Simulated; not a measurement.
# B2Na2P4K4, PBE: a self-consistent calculation at fixed positions

Program: an electronic-structure code (development build), plane waves with its own PAW datasets. The cell matches entry 8103457 of the Crystallography Open Database, at 1.033 times its volume per atom.

## Input

Lengths are in Å, energies in eV and positions fractional. Keys for the starting density, mixing and convergence are left out.

```yaml
crystal:
  lattice:
    - [0.0, 5.058011, 0.0]
    - [6.349633, -2.529006, 0.0]
    - [-0.06447, 2.529006, -10.485129]
  atoms:
    - { symbol: B, position: [0.5, 0.0, 0.0] }
    - { symbol: Na, position: [0.29713, 0.46063, 0.86637] }
    - { symbol: Na, position: [0.70287, 0.53937, 0.13363] }
    - { symbol: P, position: [0.46684, 0.30779, 0.37411] }
    - { symbol: P, position: [0.53316, 0.69221, 0.62589] }
    - { symbol: K, position: [0.01732, 0.8547, 0.82006] }
    - { symbol: K, position: [0.98268, 0.1453, 0.17994] }
    - { symbol: B, position: [0.5, 0.5, 0.5] }
    - { symbol: P, position: [0.33593, 0.76023, 0.08837] }
    - { symbol: P, position: [0.66407, 0.23977, 0.91163] }
    - { symbol: K, position: [0.17723, 0.7629, 0.40844] }
    - { symbol: K, position: [0.82277, 0.2371, 0.59156] }
kpoints:
  mp_grid: { grid: [4, 3, 2], shift: [0.0, 0.5, 0.0] }
magnetization:
  spin_polarized: false
scf:
  occupations: { method: fermi_dirac }
  lower_state_search: "off"
hamiltonian:
  pseudopotentials: { kind: paw }
  xc: pbe
basis:
  ecutwfc: 420
```

## Result

- Free energy: -12463.4546 eV per cell, -1038.6212 eV per atom (its zero depends on the PAW datasets)
- Energy extrapolated to zero smearing: -12463.4546 eV per cell
- Valence electrons: 80
- k-points at the start of the run: 14
- Spin: not polarised

Electrons near each atom are the smooth valence density's integral over a sphere (radii in Å: B 1.15, Na 1.40, P 1.39, K 1.40). The spheres may overlap, only waves up to 11 Å⁻¹ are summed, and the values aren't ionic charges.

| Atom | Electrons |
|---|---|
| B 1 | 3.01 |
| Na 2 | 8.27 |
| Na 3 | 8.27 |
| P 4 | 4.66 |
| P 5 | 4.66 |
| K 6 | 7.82 |
| K 7 | 7.82 |
| B 8 | 3.02 |
| P 9 | 4.68 |
| P 10 | 4.68 |
| K 11 | 7.83 |
| K 12 | 7.83 |

Long-wave Fourier components of the smooth valence density, as the integral over the cell of the density times exp(-iG·r), in electrons:

| h k l | d, Å | Re | Im |
|---|---|---|---|
| 0 0 1 | 10.485 | 5.95 | 0.00 |
| 0 1 0 | 6.349 | -7.83 | 0.00 |
| 0 1 -1 | 5.446 | 0.38 | 0.00 |
| 0 1 1 | 5.417 | -1.12 | 0.00 |
| 0 0 2 | 5.243 | 3.06 | 0.00 |
| 1 0 0 | 4.588 | 0.19 | 0.00 |
| 1 -1 1 | 4.588 | 0.19 | 0.00 |
| 1 0 1 | 4.583 | 0.92 | 0.00 |
| 1 -1 0 | 4.583 | 0.92 | 0.00 |
| 0 1 -2 | 4.055 | 1.60 | 0.00 |
| 0 1 2 | 4.030 | -7.01 | 0.00 |
| 1 0 -1 | 3.904 | -2.87 | 0.00 |
| 1 -1 2 | 3.904 | -2.87 | 0.00 |
| 1 -1 -1 | 3.896 | 11.8 | 0.00 |

This state isn't known to be the ground state.
